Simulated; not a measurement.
# CrCaF5Cl, a composed functional: a self-consistent calculation at fixed positions

Program: an electronic-structure code (development build), plane waves with its own PAW datasets. The cell is a crystal's, with a point defect. It was generated, and needn't be a real material.

## Input

Lengths are in Å, energies in eV and positions fractional. Keys for the starting density, mixing and convergence are left out.

```yaml
crystal:
  lattice:
    - [2.894793, 5.350184, 0.033294]
    - [-2.753881, 5.268829, 0.171993]
    - [-0.169597, -3.434882, 4.66219]
  atoms:
    - { symbol: Cr, position: [0.019733, 0.996621, 0.008784], spin: 3.0 }
    - { symbol: Ca, position: [0.520333, 0.502937, 0.525919] }
    - { symbol: F, position: [0.232875, 0.59999, 0.727535] }
    - { symbol: Cl, position: [0.931617, 0.230506, 0.745674] }
    - { symbol: F, position: [0.636268, 0.919445, 0.762604] }
    - { symbol: F, position: [0.782754, 0.430479, 0.269041] }
    - { symbol: F, position: [0.095083, 0.764003, 0.211995] }
    - { symbol: F, position: [0.370256, 0.083314, 0.242181] }
kpoints:
  mp_grid: { grid: [4, 4, 4], shift: [0.5, 0.5, 0.5] }
magnetization:
  spin_polarized: true
scf:
  occupations: { method: fermi_dirac }
hamiltonian:
  pseudopotentials: { kind: paw }
  xc:
    exchange: { pbe: { weight: 1.0, kappa: 0.844, mu: 0.1521 } }
    correlation: lyp
basis:
  ecutwfc: 420
```

## Result

- Free energy: -10241.0138 eV per cell, -1280.1267 eV per atom (its zero depends on the PAW datasets)
- Energy extrapolated to zero smearing: -10240.9292 eV per cell
- Valence electrons: 66
- k-points at the start of the run: 32
- Spin: collinear
- Total spin moment of the cell: about 2.0 μB

Electrons near each atom are the smooth valence density's integral over a sphere (radii in Å: Cr 1.40, Ca 1.40, F 0.96, Cl 1.28). The spheres may overlap, only waves up to 11 Å⁻¹ are summed, and the values aren't ionic charges. The spin moments are the program's own, from other spheres that don't overlap.

| Atom | Electrons | Spin moment, μB |
|---|---|---|
| Cr 1 | 13.05 | 1.93 |
| Ca 2 | 8.70 | 0.00 |
| F 3 | 6.59 | -0.05 |
| Cl 4 | 6.36 | -0.04 |
| F 5 | 6.58 | -0.06 |
| F 6 | 6.56 | -0.09 |
| F 7 | 6.63 | -0.01 |
| F 8 | 6.59 | -0.03 |

Long-wave Fourier components of the smooth valence density, as its integral over the cell times exp(-iG·r), in electrons:

| h k l | d, Å | Re | Im |
|---|---|---|---|
| 1 1 -1 | 4.900 | 9.83 | -0.07 |
| 0 1 0 | 4.745 | 5.15 | 2.47 |
| 0 0 1 | 4.723 | 4.42 | -0.34 |
| 1 0 0 | 4.713 | 7.28 | -1.69 |
| 1 1 0 | 4.335 | 17.0 | -1.86 |
| 1 0 -1 | 4.159 | 20.3 | -0.09 |
| 0 1 -1 | 3.925 | 20.7 | 2.49 |
| 2 1 -1 | 3.037 | -1.05 | 1.34 |
| 0 1 1 | 2.967 | 14.4 | 0.47 |
| 1 2 -1 | 2.957 | -0.20 | 1.01 |
| 1 1 -2 | 2.890 | 11.9 | 2.88 |
| 1 0 1 | 2.864 | 12.4 | -5.31 |
| 1 -1 0 | 2.821 | 1.40 | -3.69 |
| 2 2 -1 | 2.627 | -2.46 | -1.21 |

This state isn't known to be the ground state.
